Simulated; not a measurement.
# HfTe, r2SCAN: a self-consistent calculation at fixed positions

Program: an electronic-structure code (development build), plane waves with its own PAW datasets. The system is an isolated atom, molecule or cluster in a periodic box.

## Input

Lengths are in Å, energies in eV and positions fractional. Keys for the starting density, mixing and convergence are left out.

```yaml
crystal:
  lattice:
    - [13.055149, 0.0, 0.0]
    - [0.0, 9.628945, 0.0]
    - [0.0, 0.0, 11.514016]
  atoms:
    - { symbol: Hf, position: [0.135852, 0.502218, 0.420952] }
    - { symbol: Te, position: [0.872839, 0.587681, 0.349376] }
kpoints:
  mp_grid: { grid: [1, 1, 1], shift: [0.0, 0.0, 0.0] }
magnetization:
  spin_polarized: false
scf:
  occupations: { method: fermi_dirac }
  lower_state_search: "off"
hamiltonian:
  pseudopotentials: { kind: paw }
  xc: r2scan
basis:
  ecutwfc: 500
```

## Result

- Free energy: -22720.0176 eV per cell, -11360.0088 eV per atom (its zero depends on the PAW datasets)
- Energy extrapolated to zero smearing: -22719.8899 eV per cell
- Valence electrons: 42
- k-points at the start of the run: 1
- Spin: not polarised

Electrons near each atom are the smooth valence density's integral over a sphere (radii in Å: Hf 1.40, Te 1.40). The spheres may overlap, only waves up to 11 Å⁻¹ are summed, and the values aren't ionic charges.

| Atom | Electrons |
|---|---|
| Hf 1 | 23.44 |
| Te 2 | 13.88 |

Long-wave Fourier components of the smooth valence density, as its integral over the cell times exp(-iG·r), in electrons:

| h k l | d, Å | Re | Im |
|---|---|---|---|
| 1 0 0 | 13.055 | 27.5 | -7.48 |
| 0 0 1 | 11.514 | -30.9 | -24.4 |
| 0 1 0 | 9.629 | -37.4 | 8.35 |
| 1 0 1 | 8.635 | -20.1 | -6.49 |
| 1 0 -1 | 8.635 | -20.2 | 25.8 |
| 1 1 0 | 7.749 | -29.7 | 14.5 |
| 1 -1 0 | 7.749 | -19.2 | 3.25 |
| 0 1 1 | 7.386 | 34.3 | 16.6 |
| 0 1 -1 | 7.386 | 21.7 | -26.1 |
| 2 0 0 | 6.528 | -3.33 | -8.71 |
| 1 1 1 | 6.429 | 26.7 | 4.80 |
| 1 1 -1 | 6.429 | 15.5 | -31.6 |
| 1 -1 1 | 6.429 | 12.4 | 2.96 |
| 1 -1 -1 | 6.429 | 18.4 | -16.9 |

This state isn't known to be the ground state.
